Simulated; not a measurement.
# Cs2Cu4Br6, a composed functional: a self-consistent calculation at fixed positions

Program: an electronic-structure code (development build), plane waves with its own PAW datasets. The cell matches entry 7246303 of the Crystallography Open Database, at 1.028 times its volume per atom.

## Input

Lengths are in Å, energies in eV and positions fractional. Keys for the starting density, mixing and convergence are left out.

```yaml
crystal:
  lattice:
    - [4.98133946, 6.23108985, 0.0]
    - [4.98133946, -6.23108985, 0.0]
    - [0.0, 0.0, -5.86705872]
  atoms:
    - { symbol: Cs, position: [0.678, 0.322, 0.75] }
    - { symbol: Cs, position: [0.322, 0.678, 0.25] }
    - { symbol: Cu, position: [0.844, 0.844, 0.0] }
    - { symbol: Cu, position: [0.156, 0.156, 0.5] }
    - { symbol: Cu, position: [0.156, 0.156, 0.0] }
    - { symbol: Cu, position: [0.844, 0.844, 0.5] }
    - { symbol: Br, position: [0.1181, 0.8819, 0.75] }
    - { symbol: Br, position: [0.8819, 0.1181, 0.25] }
    - { symbol: Br, position: [0.596, 0.8332, 0.75] }
    - { symbol: Br, position: [0.404, 0.1668, 0.25] }
    - { symbol: Br, position: [0.8332, 0.596, 0.25] }
    - { symbol: Br, position: [0.1668, 0.404, 0.75] }
kpoints:
  mp_grid: { grid: [3, 3, 3], shift: [0.0, 0.0, 0.0] }
magnetization:
  spin_polarized: false
scf:
  occupations: { method: fermi_dirac }
  lower_state_search: "off"
hamiltonian:
  pseudopotentials: { kind: paw }
  xc: { exchange: { pbe: 0.71, slater: 0.29 }, correlation: vwn5 }
basis:
  ecutwfc: 420
```

## Result

- Free energy: -54573.6968 eV per cell, -4547.8081 eV per atom (its zero depends on the PAW datasets)
- Energy extrapolated to zero smearing: -54573.6967 eV per cell
- Valence electrons: 136
- k-points at the start of the run: 8
- Spin: not polarised

Electrons near each atom are the smooth valence density's integral over a sphere (radii in Å: Cs 1.40, Cu 1.40, Br 1.40). The spheres may overlap, only waves up to 11 Å⁻¹ are summed, and the values aren't ionic charges.

| Atom | Electrons |
|---|---|
| Cs 1 | 6.68 |
| Cs 2 | 6.68 |
| Cu 3 | 18.43 |
| Cu 4 | 18.43 |
| Cu 5 | 18.43 |
| Cu 6 | 18.43 |
| Br 7 | 6.18 |
| Br 8 | 6.18 |
| Br 9 | 6.17 |
| Br 10 | 6.17 |
| Br 11 | 6.17 |
| Br 12 | 6.17 |

Long-wave Fourier components of the smooth valence density, as its integral over the cell times exp(-iG·r), in electrons:

| h k l | d, Å | Re | Im |
|---|---|---|---|
| 0 1 0 | 7.782 | 39.0 | 0.00 |
| 1 0 0 | 7.782 | 39.0 | 0.00 |
| 1 -1 0 | 6.231 | 65.3 | 0.00 |
| 1 1 0 | 4.981 | -22.9 | 0.00 |
| 0 1 1 | 4.685 | 0.23 | 0.00 |
| 0 1 -1 | 4.685 | -0.23 | 0.00 |
| 1 0 1 | 4.685 | -0.23 | 0.00 |
| 1 0 -1 | 4.685 | 0.23 | 0.00 |
| 1 -1 1 | 4.271 | -1.39 | 0.00 |
| 1 -1 -1 | 4.271 | 1.39 | 0.00 |
| 0 2 0 | 3.891 | -30.4 | 0.00 |
| 2 0 0 | 3.891 | -30.4 | 0.00 |
| 1 -2 0 | 3.834 | 41.5 | 0.00 |
| 2 -1 0 | 3.834 | 41.5 | 0.00 |

This state isn't known to be the ground state.
